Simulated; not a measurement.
# RuN, PBE +U: a self-consistent calculation at fixed positions

Program: an electronic-structure code (development build), plane waves with its own PAW datasets. The cell is a known structure type with other elements put in, at an estimated volume. It was generated, and needn't be a real material.

## Input

Lengths are in Å, energies in eV and positions fractional. Keys for the starting density, mixing and convergence are left out.

```yaml
crystal:
  lattice:
    - [0.0, 2.19445345, 2.19445345]
    - [2.19445345, 0.0, 2.19445345]
    - [2.19445345, 2.19445345, 0.0]
  atoms:
    - { symbol: Ru, position: [0.0, 0.0, 0.0], spin: 5.0 }
    - { symbol: "N", position: [0.5, 0.5, 0.5] }
kpoints:
  mp_grid: { grid: [7, 7, 7], shift: [0.0, 0.0, 0.0] }
magnetization:
  spin_polarized: true
scf:
  occupations: { method: fermi_dirac, width: 0.0135 }
hamiltonian:
  pseudopotentials: { kind: paw }
  xc: pbe
  hubbard:
    projectors: all-electron-ortho-atomic
    sites: [{ species: Ru, l: d, u_eff: 1.93 }]
basis:
  ecutwfc: 420
```

## Result

- Free energy: -6259.1446 eV per cell, -3129.5723 eV per atom (its zero depends on the PAW datasets)
- Energy extrapolated to zero smearing: -6259.1441 eV per cell
- Valence electrons: 21
- k-points at the start of the run: 20
- Spin: collinear
- Total spin moment of the cell: about 1.1 μB

Electrons near each atom are the smooth valence density's integral over a sphere (radii in Å: Ru 1.40, N 1.02). The spheres may overlap, only waves up to 11 Å⁻¹ are summed, and the values aren't ionic charges. The spin moments are the program's own, from other spheres that don't overlap.

| Atom | Electrons | Spin moment, μB |
|---|---|---|
| Ru 1 | 15.21 | 0.77 |
| N 2 | 4.85 | 0.18 |

Eigenvalues of the Hubbard occupation matrices (spin up; spin down):

- Ru 1 4d: 0.45 0.45 0.99 0.99 0.99; 0.45 0.45 0.69 0.69 0.69

Long-wave Fourier components of the smooth valence density, as its integral over the cell times exp(-iG·r), in electrons:

| h k l | d, Å | Re | Im |
|---|---|---|---|
| 0 0 1 | 2.534 | 5.26 | 0.00 |
| 0 1 0 | 2.534 | 5.26 | 0.00 |
| 1 0 0 | 2.534 | 5.26 | 0.00 |
| 1 1 1 | 2.534 | 5.26 | 0.00 |
| 0 1 1 | 2.195 | 9.03 | 0.00 |
| 1 0 1 | 2.195 | 9.03 | 0.00 |
| 1 1 0 | 2.195 | 9.03 | 0.00 |
| 0 1 -1 | 1.552 | 4.57 | 0.00 |
| 1 0 -1 | 1.552 | 4.57 | 0.00 |
| 1 1 2 | 1.552 | 4.57 | 0.00 |
| 1 2 1 | 1.552 | 4.57 | 0.00 |
| 1 -1 0 | 1.552 | 4.57 | 0.00 |
| 2 1 1 | 1.552 | 4.57 | 0.00 |
| 0 1 2 | 1.323 | 1.41 | 0.00 |

This state isn't known to be the ground state.
